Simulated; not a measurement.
# Be8, a composed functional: a self-consistent calculation at fixed positions

Program: an electronic-structure code (development build), plane waves with its own PAW datasets. The cell is a known structure type with other elements put in, at an estimated volume, with no exact symmetry. It was generated, and needn't be a real material.

## Input

Lengths are in Å, energies in eV and positions fractional. Keys for the starting density, mixing and convergence are left out.

```yaml
crystal:
  lattice:
    - [2.22736508, -0.07872502, -3.53886499]
    - [-2.29960788, 4.01724706, 0.04060444]
    - [2.33308219, 0.05634226, 3.60581959]
  atoms:
    - { symbol: Be, position: [0.020981, 0.3404, 0.270342] }
    - { symbol: Be, position: [0.061714, 0.85268, 0.312539] }
    - { symbol: Be, position: [0.555231, 0.338141, 0.808984] }
    - { symbol: Be, position: [0.589129, 0.87278, 0.811387] }
    - { symbol: Be, position: [0.447677, 0.173627, 0.215262] }
    - { symbol: Be, position: [0.450439, 0.667062, 0.217999] }
    - { symbol: Be, position: [0.925367, 0.128435, 0.691118] }
    - { symbol: Be, position: [0.968456, 0.667663, 0.703658] }
kpoints:
  mp_grid: { grid: [5, 5, 5], shift: [0.0, 0.5, 0.5] }
magnetization:
  spin_polarized: false
scf:
  occupations: { method: fermi_dirac }
  lower_state_search: "off"
hamiltonian:
  pseudopotentials: { kind: paw }
  xc: { exchange: r2scan, correlation: pbesol }
basis:
  ecutwfc: 500
```

## Result

- Free energy: -749.6968 eV per cell, -93.7121 eV per atom (its zero depends on the PAW datasets)
- Energy extrapolated to zero smearing: -749.6926 eV per cell
- Valence electrons: 16
- k-points at the start of the run: 63
- Spin: not polarised

Electrons near each atom are the smooth valence density's integral over a sphere (radii in Å: Be 1.31). The spheres may overlap, only waves up to 11 Å⁻¹ are summed, and the values aren't ionic charges.

| Atom | Electrons |
|---|---|
| Be 1 | 2.38 |
| Be 2 | 2.37 |
| Be 3 | 2.30 |
| Be 4 | 2.42 |
| Be 5 | 2.34 |
| Be 6 | 2.32 |
| Be 7 | 2.44 |
| Be 8 | 2.29 |

Long-wave Fourier components of the smooth valence density, as its integral over the cell times exp(-iG·r), in electrons:

| h k l | d, Å | Re | Im |
|---|---|---|---|
| 0 1 0 | 4.004 | 0.46 | -0.06 |
| 1 0 -1 | 3.569 | 0.38 | 0.01 |
| 0 0 1 | 3.519 | -0.01 | -0.12 |
| 0 1 -1 | 3.487 | -0.05 | -0.58 |
| 1 -1 0 | 3.465 | -0.13 | -0.04 |
| 1 0 0 | 3.389 | 0.10 | 0.36 |
| 1 -1 -1 | 2.716 | -0.04 | 0.04 |
| 1 1 -1 | 2.616 | 0.28 | 0.02 |
| 1 -1 1 | 2.279 | -0.07 | 0.08 |
| 0 1 1 | 2.214 | -0.07 | 0.03 |
| 1 -2 0 | 2.213 | 0.10 | 0.04 |
| 0 2 -1 | 2.190 | -0.07 | -0.09 |
| 1 1 0 | 2.154 | 0.07 | 0.12 |
| 1 0 -2 | 2.079 | 0.00 | 0.08 |

This state isn't known to be the ground state.
